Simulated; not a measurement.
# Br6Tl2, PBE: a self-consistent calculation at fixed positions

Program: an electronic-structure code (development build), plane waves with its own PAW datasets. The cell is a known structure type with other elements put in, then strained and with its atoms displaced. It was generated, and needn't be a real material.

## Input

Lengths are in Å, energies in eV and positions fractional. Keys for the starting density, mixing and convergence are left out.

```yaml
crystal:
  lattice:
    - [3.368738, 6.233748, -0.104126]
    - [3.501257, -6.310427, 0.147959]
    - [2.253505, 0.103349, -6.123949]
  atoms:
    - { symbol: Br, position: [0.302448, 0.265715, 0.781014] }
    - { symbol: Br, position: [0.755056, 0.763198, 0.200675] }
    - { symbol: Br, position: [0.939166, 0.577249, 0.768276] }
    - { symbol: Br, position: [0.392892, 0.072796, 0.237068] }
    - { symbol: Br, position: [0.083603, 0.413342, 0.229555] }
    - { symbol: Br, position: [0.592736, 0.967327, 0.758916] }
    - { symbol: Tl, position: [0.171249, 0.836007, 0.022322] }
    - { symbol: Tl, position: [0.832539, 0.163727, 0.974589] }
kpoints:
  mp_grid: { grid: [3, 3, 3], shift: [0.0, 0.0, 0.0] }
magnetization:
  spin_polarized: false
scf:
  occupations: { method: gaussian, width: 0.2658 }
  lower_state_search: "off"
hamiltonian:
  pseudopotentials: { kind: paw }
  xc: pbe
basis:
  ecutwfc: 420
```

## Result

- Free energy: -39589.7927 eV per cell, -4948.7241 eV per atom (its zero depends on the PAW datasets)
- Energy extrapolated to zero smearing: -39589.7926 eV per cell
- Valence electrons: 68
- k-points at the start of the run: 14
- Spin: not polarised

Electrons near each atom are the smooth valence density's integral over a sphere (radii in Å: Br 1.40, Tl 1.40). The spheres may overlap, only waves up to 11 Å⁻¹ are summed, and the values aren't ionic charges.

| Atom | Electrons |
|---|---|
| Br 1 | 6.02 |
| Br 2 | 6.06 |
| Br 3 | 6.04 |
| Br 4 | 6.13 |
| Br 5 | 6.01 |
| Br 6 | 6.18 |
| Tl 7 | 11.30 |
| Tl 8 | 11.26 |

Long-wave Fourier components of the smooth valence density, as its integral over the cell times exp(-iG·r), in electrons:

| h k l | d, Å | Re | Im |
|---|---|---|---|
| 1 -1 0 | 6.267 | -12.3 | -1.38 |
| 0 0 1 | 6.134 | 26.3 | 0.41 |
| 0 1 0 | 5.824 | 11.4 | -1.65 |
| 1 0 0 | 5.663 | 9.50 | -1.02 |
| 1 0 1 | 5.030 | 6.41 | -1.35 |
| 0 1 1 | 5.003 | 13.8 | -0.16 |
| 1 -1 1 | 4.476 | -8.86 | -2.15 |
| 1 -1 -1 | 4.297 | -6.69 | 1.90 |
| 0 1 -1 | 3.723 | 4.74 | 0.76 |
| 1 0 -1 | 3.628 | 10.6 | 1.40 |
| 1 -2 0 | 3.565 | -16.3 | -0.51 |
| 2 -1 0 | 3.454 | -18.8 | 1.09 |
| 1 1 1 | 3.369 | 8.58 | 0.74 |
| 2 -1 1 | 3.333 | 3.79 | -0.56 |

This state isn't known to be the ground state.
